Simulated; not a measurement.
# Sr16O16, r2SCAN +U: a self-consistent calculation at fixed positions

Program: an electronic-structure code (development build), plane waves with its own PAW datasets. The cell is a crystal's, with a point defect. It was generated, and needn't be a real material.

## Input

Lengths are in Å, energies in eV and positions fractional. Keys for the starting density, mixing and convergence are left out.

```yaml
crystal:
  lattice:
    - [-5.18226427, 5.18226427, 5.18226427]
    - [5.18226427, -5.18226427, 5.18226427]
    - [5.18226427, 5.18226427, -5.18226427]
  atoms:
    - { symbol: Sr, position: [0.986495034, 0.986495034, 0.0] }
    - { symbol: Sr, position: [0.986495034, 0.25, 0.736495034] }
    - { symbol: Sr, position: [0.0, 0.5, 0.5] }
    - { symbol: Sr, position: [0.0, 0.75, 0.25] }
    - { symbol: Sr, position: [0.25, 0.986495034, 0.736495034] }
    - { symbol: Sr, position: [0.25, 0.25, 0.5] }
    - { symbol: Sr, position: [0.25, 0.513504966, 0.263504966] }
    - { symbol: Sr, position: [0.25, 0.75, 0.0] }
    - { symbol: Sr, position: [0.5, 0.0, 0.5] }
    - { symbol: Sr, position: [0.513504966, 0.25, 0.263504966] }
    - { symbol: Sr, position: [0.513504966, 0.513504966, 0.0] }
    - { symbol: Sr, position: [0.5, 0.75, 0.75] }
    - { symbol: Sr, position: [0.75, 0.0, 0.25] }
    - { symbol: Sr, position: [0.75, 0.25, 0.0] }
    - { symbol: Sr, position: [0.75, 0.5, 0.75] }
    - { symbol: Sr, position: [0.75, 0.75, 0.5] }
    - { symbol: O, position: [0.5, 0.5, 0.5] }
    - { symbol: O, position: [0.5, 0.75, 0.25] }
    - { symbol: O, position: [0.5, 0.0, 0.0] }
    - { symbol: O, position: [0.5, 0.25, 0.75] }
    - { symbol: O, position: [0.75, 0.5, 0.25] }
    - { symbol: O, position: [0.75, 0.75, 0.0] }
    - { symbol: O, position: [0.75, 0.0, 0.75] }
    - { symbol: O, position: [0.75, 0.25, 0.5] }
    - { symbol: O, position: [0.0, 0.5, 0.0] }
    - { symbol: O, position: [0.0, 0.75, 0.75] }
    - { symbol: O, position: [0.0, 0.0, 0.5] }
    - { symbol: O, position: [0.0, 0.25, 0.25] }
    - { symbol: O, position: [0.25, 0.5, 0.75] }
    - { symbol: O, position: [0.25, 0.75, 0.5] }
    - { symbol: O, position: [0.25, 0.0, 0.25] }
    - { symbol: O, position: [0.25, 0.25, 0.0], spin: 1.0 }
kpoints:
  mp_grid: { grid: [3, 3, 3], shift: [0.0, 0.0, 0.0] }
magnetization:
  spin_polarized: true
scf:
  occupations: { method: fermi_dirac, width: 0.0351 }
hamiltonian:
  pseudopotentials: { kind: paw }
  xc: r2scan
  hubbard:
    projectors: all-electron-ortho-atomic
    sites: [{ species: O, l: p, u_eff: 8.54 }]
basis:
  ecutwfc: 500
total_charge: 1
```

## Result

- Free energy: -66012.0996 eV per cell, -2062.8781 eV per atom (its zero depends on the PAW datasets)
- Energy extrapolated to zero smearing: -66012.0996 eV per cell
- Valence electrons: 255
- k-points at the start of the run: 14 (the crystal's symmetry wasn't imposed)
- Spin: collinear

Electrons near each atom are the smooth valence density's integral over a sphere (radii in Å: Sr 1.40, O 0.95). The spheres may overlap, only waves up to 11 Å⁻¹ are summed, and the values aren't ionic charges. The spin moments are the program's own, from other spheres that don't overlap.

| Atom | Electrons | Spin moment, μB |
|---|---|---|
| Sr 1 | 8.06 | 0.01 |
| Sr 2 | 8.07 | 0.00 |
| Sr 3 | 8.06 | 0.00 |
| Sr 4 | 8.06 | 0.00 |
| Sr 5 | 8.07 | 0.00 |
| Sr 6 | 8.06 | 0.00 |
| Sr 7 | 8.07 | 0.00 |
| Sr 8 | 8.06 | 0.00 |
| Sr 9 | 8.06 | 0.00 |
| Sr 10 | 8.07 | 0.00 |
| Sr 11 | 8.06 | 0.01 |
| Sr 12 | 8.06 | 0.00 |
| Sr 13 | 8.06 | 0.00 |
| Sr 14 | 8.06 | 0.00 |
| Sr 15 | 8.06 | 0.00 |
| Sr 16 | 8.06 | 0.00 |
| O 17 | 5.76 | 0.00 |
| O 18 | 5.76 | 0.00 |
| O 19 | 5.76 | 0.00 |
| O 20 | 5.76 | 0.00 |
| O 21 | 5.76 | 0.00 |
| O 22 | 5.79 | 0.01 |
| O 23 | 5.76 | 0.00 |
| O 24 | 5.79 | 0.00 |
| O 25 | 5.76 | 0.00 |
| O 26 | 5.76 | 0.00 |
| O 27 | 5.76 | 0.00 |
| O 28 | 5.76 | 0.00 |
| O 29 | 5.76 | 0.00 |
| O 30 | 5.79 | 0.00 |
| O 31 | 5.76 | 0.00 |
| O 32 | 5.47 | 0.92 |

Long-wave Fourier components of the smooth valence density, as its integral over the cell times exp(-iG·r), in electrons:

| h k l | d, Å | Re | Im |
|---|---|---|---|
| 1 0 0 | 7.329 | 0.00 | 3.10 |
| 0 0 1 | 7.329 | -3.14 | 0.00 |
| 0 1 0 | 7.329 | 0.00 | 3.10 |
| 0 1 -1 | 7.329 | 0.00 | 3.10 |
| 1 0 -1 | 7.329 | 0.00 | 3.10 |
| 1 -1 0 | 7.329 | -3.14 | 0.00 |
| 1 1 -1 | 5.182 | 0.20 | 0.00 |
| 1 -1 1 | 5.182 | -0.36 | 0.00 |
| 1 -1 -1 | 5.182 | -0.36 | 0.00 |
| 1 0 1 | 4.231 | 0.00 | 2.36 |
| 1 1 0 | 4.231 | 2.28 | 0.00 |
| 1 1 -2 | 4.231 | 2.28 | 0.00 |
| 1 -2 1 | 4.231 | 0.00 | -2.36 |
| 0 1 1 | 4.231 | 0.00 | 2.36 |

This state isn't known to be the ground state.
